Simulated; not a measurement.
# Bi2Cl4Te2S2, PBE: a self-consistent calculation at fixed positions

Program: an electronic-structure code (development build), plane waves with its own PAW datasets. The cell is a known structure type with other elements put in, at an estimated volume. It was generated, and needn't be a real material.

## Input

Lengths are in Å, energies in eV and positions fractional. Keys for the starting density, mixing and convergence are left out.

```yaml
crystal:
  lattice:
    - [4.241003, 0.0, 0.0]
    - [2.120502, -6.831125, 0.0]
    - [0.0, 0.0, -9.186169]
  atoms:
    - { symbol: Bi, position: [0.2997, 0.4006, 0.75] }
    - { symbol: Bi, position: [0.7003, 0.5994, 0.25] }
    - { symbol: Cl, position: [0.35239, 0.29522, 0.43825] }
    - { symbol: Cl, position: [0.64761, 0.70478, 0.93825] }
    - { symbol: Cl, position: [0.64761, 0.70478, 0.56175] }
    - { symbol: Cl, position: [0.35239, 0.29522, 0.06175] }
    - { symbol: Te, position: [0.0, 0.0, 0.5] }
    - { symbol: Te, position: [0.0, 0.0, 0.0] }
    - { symbol: S, position: [0.93727, 0.12546, 0.75] }
    - { symbol: S, position: [0.06273, 0.87454, 0.25] }
kpoints:
  mp_grid: { grid: [5, 3, 2], shift: [0.5, 0.5, 0.5] }
magnetization:
  spin_polarized: false
scf:
  occupations: { method: fermi_dirac, width: 0.0673 }
  lower_state_search: "off"
hamiltonian:
  pseudopotentials: { kind: paw }
  xc: pbe
basis:
  ecutwfc: 420
```

## Result

- Free energy: -44875.8218 eV per cell, -4487.5822 eV per atom (its zero depends on the PAW datasets)
- Energy extrapolated to zero smearing: -44875.7682 eV per cell
- Valence electrons: 102
- k-points at the start of the run: 8
- Spin: not polarised

Electrons near each atom are the smooth valence density's integral over a sphere (radii in Å: Bi 1.40, Cl 1.28, Te 1.40, S 1.32). The spheres may overlap, only waves up to 11 Å⁻¹ are summed, and the values aren't ionic charges.

| Atom | Electrons |
|---|---|
| Bi 1 | 12.52 |
| Bi 2 | 12.52 |
| Cl 3 | 6.13 |
| Cl 4 | 6.13 |
| Cl 5 | 6.13 |
| Cl 6 | 6.13 |
| Te 7 | 14.07 |
| Te 8 | 14.07 |
| S 9 | 5.38 |
| S 10 | 5.38 |

Long-wave Fourier components of the smooth valence density, as its integral over the cell times exp(-iG·r), in electrons:

| h k l | d, Å | Re | Im |
|---|---|---|---|
| 0 1 0 | 6.831 | 7.71 | 0.00 |
| 0 1 1 | 5.482 | 12.1 | 0.00 |
| 0 1 -1 | 5.482 | -12.1 | 0.00 |
| 0 0 2 | 4.593 | 9.60 | 0.00 |
| 1 0 0 | 4.050 | 12.3 | 0.00 |
| 1 1 0 | 4.050 | 12.3 | 0.00 |
| 0 1 2 | 3.812 | 29.2 | 0.00 |
| 0 1 -2 | 3.812 | 29.2 | 0.00 |
| 1 0 1 | 3.706 | 9.82 | 0.00 |
| 1 0 -1 | 3.706 | -9.82 | 0.00 |
| 1 1 1 | 3.706 | -9.83 | 0.00 |
| 1 1 -1 | 3.706 | 9.83 | 0.00 |
| 0 2 0 | 3.416 | 12.4 | 0.00 |
| 0 2 1 | 3.201 | -7.03 | 0.00 |

This state isn't known to be the ground state.
